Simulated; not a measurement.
# H10Y10C5, r2SCAN: a self-consistent calculation at fixed positions

Program: an electronic-structure code (development build), plane waves with its own PAW datasets. The cell is a slab in vacuum. It was generated, and needn't be a real material.

## Input

Lengths are in Å, energies in eV and positions fractional. Keys for the starting density, mixing and convergence are left out.

```yaml
crystal:
  lattice:
    - [3.58852, 0.0, 0.0]
    - [1.807098, -3.025127, 0.0]
    - [0.0, 0.0, 38.698245]
  atoms:
    - { symbol: H, position: [0.305998, 0.336484, 0.044807] }
    - { symbol: H, position: [0.211189, 0.383097, 0.199269] }
    - { symbol: H, position: [0.123572, 0.396974, 0.354301] }
    - { symbol: H, position: [0.030101, 0.429468, 0.508175] }
    - { symbol: H, position: [0.913822, 0.469625, 0.663019] }
    - { symbol: H, position: [0.661752, 0.655415, 0.013143] }
    - { symbol: H, position: [0.56397, 0.718911, 0.166965] }
    - { symbol: H, position: [0.476409, 0.734635, 0.321501] }
    - { symbol: H, position: [0.354954, 0.772327, 0.477018] }
    - { symbol: H, position: [0.272511, 0.787442, 0.629757] }
    - { symbol: "Y", position: [0.243075, 0.378954, 0.141696] }
    - { symbol: "Y", position: [0.150142, 0.384551, 0.296166] }
    - { symbol: "Y", position: [0.067355, 0.411119, 0.44955] }
    - { symbol: "Y", position: [0.964805, 0.470848, 0.605551] }
    - { symbol: "Y", position: [0.862904, 0.481183, 0.759208] }
    - { symbol: "Y", position: [0.631794, 0.664889, 0.071907] }
    - { symbol: "Y", position: [0.532032, 0.712997, 0.227105] }
    - { symbol: "Y", position: [0.433784, 0.740555, 0.379591] }
    - { symbol: "Y", position: [0.344645, 0.77793, 0.533401] }
    - { symbol: "Y", position: [0.250615, 0.810807, 0.688883] }
    - { symbol: C, position: [0.924492, 0.027326, 0.106893] }
    - { symbol: C, position: [0.827637, 0.067429, 0.261247] }
    - { symbol: C, position: [0.747345, 0.080452, 0.414502] }
    - { symbol: C, position: [0.642053, 0.104413, 0.56807] }
    - { symbol: C, position: [0.57242, 0.133242, 0.722935] }
kpoints:
  mp_grid: { grid: [6, 6, 1], shift: [0.5, 0.0, 0.0] }
magnetization:
  spin_polarized: false
scf:
  occupations: { method: gaussian, width: 0.2373 }
  lower_state_search: "off"
hamiltonian:
  pseudopotentials: { kind: paw }
  xc: r2scan
basis:
  ecutwfc: 500
```

## Result

- Free energy: -40026.5806 eV per cell, -1601.0632 eV per atom (its zero depends on the PAW datasets)
- Energy extrapolated to zero smearing: -40026.4708 eV per cell
- Valence electrons: 140
- k-points at the start of the run: 18
- Spin: not polarised

Electrons near each atom are the smooth valence density's integral over a sphere (radii in Å: H 0.66, Y 1.40, C 1.06). The spheres may overlap, only waves up to 11 Å⁻¹ are summed, and the values aren't ionic charges.

| Atom | Electrons |
|---|---|
| H 1 | 0.63 |
| H 2 | 0.71 |
| H 3 | 0.72 |
| H 4 | 0.71 |
| H 5 | 0.71 |
| H 6 | 0.51 |
| H 7 | 0.71 |
| H 8 | 0.72 |
| H 9 | 0.72 |
| H 10 | 0.72 |
| Y 11 | 9.03 |
| Y 12 | 9.04 |
| Y 13 | 9.02 |
| Y 14 | 9.00 |
| Y 15 | 8.98 |
| Y 16 | 9.01 |
| Y 17 | 9.03 |
| Y 18 | 9.03 |
| Y 19 | 9.04 |
| Y 20 | 9.04 |
| C 21 | 3.79 |
| C 22 | 3.81 |
| C 23 | 3.79 |
| C 24 | 3.75 |
| C 25 | 3.77 |

Long-wave Fourier components of the smooth valence density, as its integral over the cell times exp(-iG·r), in electrons:

| h k l | d, Å | Re | Im |
|---|---|---|---|
| 0 0 1 | 38.698 | -32.3 | -20.7 |
| 0 0 2 | 19.349 | -12.7 | -26.3 |
| 0 0 3 | 12.899 | 2.49 | -17.4 |
| 0 0 4 | 9.675 | 2.83 | -3.58 |
| 0 0 5 | 7.740 | -7.62 | 2.56 |
| 0 0 6 | 6.450 | -26.1 | -2.55 |
| 0 0 7 | 5.528 | 9.56 | 5.84 |
| 0 0 8 | 4.837 | 1.57 | -1.18 |
| 0 0 9 | 4.300 | -0.62 | 0.73 |
| 0 0 10 | 3.870 | -2.84 | 1.74 |
| 0 0 11 | 3.518 | -6.66 | 3.77 |
| 0 0 12 | 3.225 | -10.7 | -2.27 |
| 1 1 0 | 3.092 | -10.0 | -16.7 |
| 1 1 1 | 3.082 | 0.18 | 8.18 |

This state isn't known to be the ground state.
